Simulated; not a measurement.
# B4Pd4Ir4, PBE: a self-consistent calculation at fixed positions

Program: an electronic-structure code (development build), plane waves with its own PAW datasets. The cell matches entry 1511191 of the Crystallography Open Database, at 1.023 times its volume per atom.

## Input

Lengths are in Å, energies in eV and positions fractional. Keys for the starting density, mixing and convergence are left out.

```yaml
crystal:
  lattice:
    - [0.0, 4.418603, 3.335489]
    - [0.0, -4.418603, 3.335489]
    - [5.103736, 0.0, -3.335489]
  atoms:
    - { symbol: B, position: [0.698, 0.314, 0.966] }
    - { symbol: B, position: [0.348, 0.732, 0.034] }
    - { symbol: B, position: [0.482, 0.598, 0.534] }
    - { symbol: B, position: [0.064, 0.948, 0.466] }
    - { symbol: Pd, position: [0.8667, 0.53984, 0.73014] }
    - { symbol: Pd, position: [0.8097, 0.13656, 0.26986] }
    - { symbol: Pd, position: [0.88656, 0.0597, 0.76986] }
    - { symbol: Pd, position: [0.28984, 0.1167, 0.23014] }
    - { symbol: Ir, position: [0.64864, 0.6168, 0.26544] }
    - { symbol: Ir, position: [0.35136, 0.3832, 0.73456] }
    - { symbol: Ir, position: [0.1332, 0.60136, 0.23456] }
    - { symbol: Ir, position: [0.3668, 0.89864, 0.76544] }
kpoints:
  mp_grid: { grid: [4, 4, 4], shift: [0.0, 0.0, 0.0] }
magnetization:
  spin_polarized: false
scf:
  occupations: { method: fermi_dirac }
  lower_state_search: "off"
hamiltonian:
  pseudopotentials: { kind: paw }
  xc: pbe
basis:
  ecutwfc: 420
```

## Result

- Free energy: -76259.7429 eV per cell, -6354.9786 eV per atom (its zero depends on the PAW datasets)
- Energy extrapolated to zero smearing: -76259.6617 eV per cell
- Valence electrons: 152
- k-points at the start of the run: 18
- Spin: not polarised

Electrons near each atom are the smooth valence density's integral over a sphere (radii in Å: B 1.15, Pd 1.40, Ir 1.40). The spheres may overlap, only waves up to 11 Å⁻¹ are summed, and the values aren't ionic charges.

| Atom | Electrons |
|---|---|
| B 1 | 3.21 |
| B 2 | 3.21 |
| B 3 | 3.21 |
| B 4 | 3.21 |
| Pd 5 | 17.43 |
| Pd 6 | 17.43 |
| Pd 7 | 17.43 |
| Pd 8 | 17.43 |
| Ir 9 | 16.32 |
| Ir 10 | 16.32 |
| Ir 11 | 16.32 |
| Ir 12 | 16.32 |

Long-wave Fourier components of the smooth valence density, as its integral over the cell times exp(-iG·r), in electrons:

| h k l | d, Å | Re | Im |
|---|---|---|---|
| 0 1 0 | 4.721 | -0.54 | -4.89 |
| 0 1 -1 | 4.721 | 4.89 | -0.54 |
| 1 0 0 | 4.721 | 4.89 | -0.54 |
| 1 0 -1 | 4.721 | -0.54 | -4.89 |
| 1 -1 1 | 3.341 | -5.75 | 0.00 |
| 1 -1 -1 | 3.341 | -5.75 | 0.00 |
| 0 1 1 | 2.867 | 1.92 | -1.98 |
| 0 1 -2 | 2.867 | -1.98 | -1.92 |
| 1 0 1 | 2.867 | -1.98 | -1.92 |
| 1 0 -2 | 2.867 | 1.92 | -1.98 |
| 1 1 0 | 2.792 | 3.35 | -6.12 |
| 1 1 -2 | 2.792 | 3.35 | -6.12 |
| 0 2 -1 | 2.662 | 39.7 | -16.5 |
| 2 0 -1 | 2.662 | 39.7 | -16.5 |

This state isn't known to be the ground state.
